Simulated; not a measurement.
# MoGa2, PBE: a self-consistent calculation at fixed positions

Program: an electronic-structure code (development build), plane waves with its own PAW datasets. The cell is a known structure type with other elements put in, at an estimated volume. It was generated, and needn't be a real material.

## Input

Lengths are in Å, energies in eV and positions fractional. Keys for the starting density, mixing and convergence are left out.

```yaml
crystal:
  lattice:
    - [2.133505, 3.695335, 0.0]
    - [-2.133505, 3.695335, 0.0]
    - [0.0, 0.0, 3.522314]
  atoms:
    - { symbol: Mo, position: [0.0, 0.0, 0.0] }
    - { symbol: Ga, position: [0.3333, 0.3334, 0.5] }
    - { symbol: Ga, position: [0.6666, 0.6667, 0.5] }
kpoints:
  mp_grid: { grid: [5, 5, 5], shift: [0.0, 0.0, 0.5] }
magnetization:
  spin_polarized: false
scf:
  occupations: { method: fermi_dirac, width: 0.0668 }
  lower_state_search: "off"
hamiltonian:
  pseudopotentials: { kind: paw }
  xc: pbe
basis:
  ecutwfc: 420
```

## Result

- Free energy: -12520.4963 eV per cell, -4173.4988 eV per atom (its zero depends on the PAW datasets)
- Energy extrapolated to zero smearing: -12520.4680 eV per cell
- Valence electrons: 40
- k-points at the start of the run: 27
- Spin: not polarised

Electrons near each atom are the smooth valence density's integral over a sphere (radii in Å: Mo 1.40, Ga 1.40). The spheres may overlap, only waves up to 11 Å⁻¹ are summed, and the values aren't ionic charges.

| Atom | Electrons |
|---|---|
| Mo 1 | 12.26 |
| Ga 2 | 12.17 |
| Ga 3 | 12.17 |

Long-wave Fourier components of the smooth valence density, as its integral over the cell times exp(-iG·r), in electrons:

| h k l | d, Å | Re | Im |
|---|---|---|---|
| 0 1 0 | 3.695 | -0.80 | 0.00 |
| 1 0 0 | 3.695 | -0.80 | 0.00 |
| 1 1 0 | 3.695 | -0.79 | 0.00 |
| 0 0 1 | 3.522 | -10.7 | 0.00 |
| 0 1 1 | 2.550 | 14.6 | 0.00 |
| 0 1 -1 | 2.550 | 14.6 | 0.00 |
| 1 0 1 | 2.550 | 14.6 | 0.00 |
| 1 0 -1 | 2.550 | 14.6 | 0.00 |
| 1 1 1 | 2.550 | 14.5 | 0.00 |
| 1 1 -1 | 2.550 | 14.5 | 0.00 |
| 1 -1 0 | 2.134 | 19.3 | 0.01 |
| 1 2 0 | 2.134 | 19.3 | 0.00 |
| 2 1 0 | 2.134 | 19.3 | 0.00 |
| 0 2 0 | 1.848 | -2.68 | 0.00 |

This state isn't known to be the ground state.
